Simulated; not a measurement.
# CrSn3, a composed functional: a self-consistent calculation at fixed positions

Program: an electronic-structure code (development build), plane waves with its own PAW datasets. The cell is a known structure type with other elements put in, then strained and with its atoms displaced. It was generated, and needn't be a real material.

## Input

Lengths are in Å, energies in eV and positions fractional. Keys for the starting density, mixing and convergence are left out.

```yaml
crystal:
  lattice:
    - [4.611525, -0.081038, -0.085686]
    - [-0.081038, 4.326344, 0.016861]
    - [-0.085686, 0.016861, 4.522594]
  atoms:
    - { symbol: Cr, position: [0.02554, 0.020325, 0.976119] }
    - { symbol: Sn, position: [0.059636, 0.512493, 0.463647] }
    - { symbol: Sn, position: [0.52927, 0.953313, 0.526679] }
    - { symbol: Sn, position: [0.496477, 0.554838, 0.045344] }
kpoints:
  mp_grid: { grid: [4, 4, 4], shift: [0.5, 0.0, 0.0] }
magnetization:
  spin_polarized: false
scf:
  occupations: { method: fermi_dirac }
  lower_state_search: "off"
hamiltonian:
  pseudopotentials: { kind: paw }
  xc: { exchange: r2scan, correlation: pbe }
basis:
  ecutwfc: 500
```

## Result

- Free energy: -21492.6744 eV per cell, -5373.1686 eV per atom (its zero depends on the PAW datasets)
- Energy extrapolated to zero smearing: -21492.6063 eV per cell
- Valence electrons: 56
- k-points at the start of the run: 32
- Spin: not polarised

Electrons near each atom are the smooth valence density's integral over a sphere (radii in Å: Cr 1.40, Sn 1.40). The spheres may overlap, only waves up to 11 Å⁻¹ are summed, and the values aren't ionic charges.

| Atom | Electrons |
|---|---|
| Cr 1 | 12.88 |
| Sn 2 | 12.26 |
| Sn 3 | 12.29 |
| Sn 4 | 12.30 |

Long-wave Fourier components of the smooth valence density, as its integral over the cell times exp(-iG·r), in electrons:

| h k l | d, Å | Re | Im |
|---|---|---|---|
| 1 0 0 | 4.607 | 0.10 | -4.06 |
| 0 0 1 | 4.520 | 0.71 | -1.88 |
| 0 1 0 | 4.324 | 0.99 | 5.91 |
| 1 0 -1 | 3.288 | 2.58 | -0.88 |
| 1 -1 0 | 3.211 | 1.88 | 9.22 |
| 1 0 1 | 3.168 | 0.96 | 0.42 |
| 0 1 1 | 3.135 | 2.72 | 5.44 |
| 0 1 -1 | 3.114 | 1.24 | -8.41 |
| 1 1 0 | 3.098 | 1.20 | -2.61 |
| 1 -1 -1 | 2.657 | 27.4 | -3.04 |
| 1 -1 1 | 2.580 | 28.0 | -3.22 |
| 1 1 -1 | 2.580 | 26.8 | -6.31 |
| 1 1 1 | 2.531 | 27.4 | -7.01 |
| 2 0 0 | 2.303 | 23.8 | -8.63 |

This state isn't known to be the ground state.
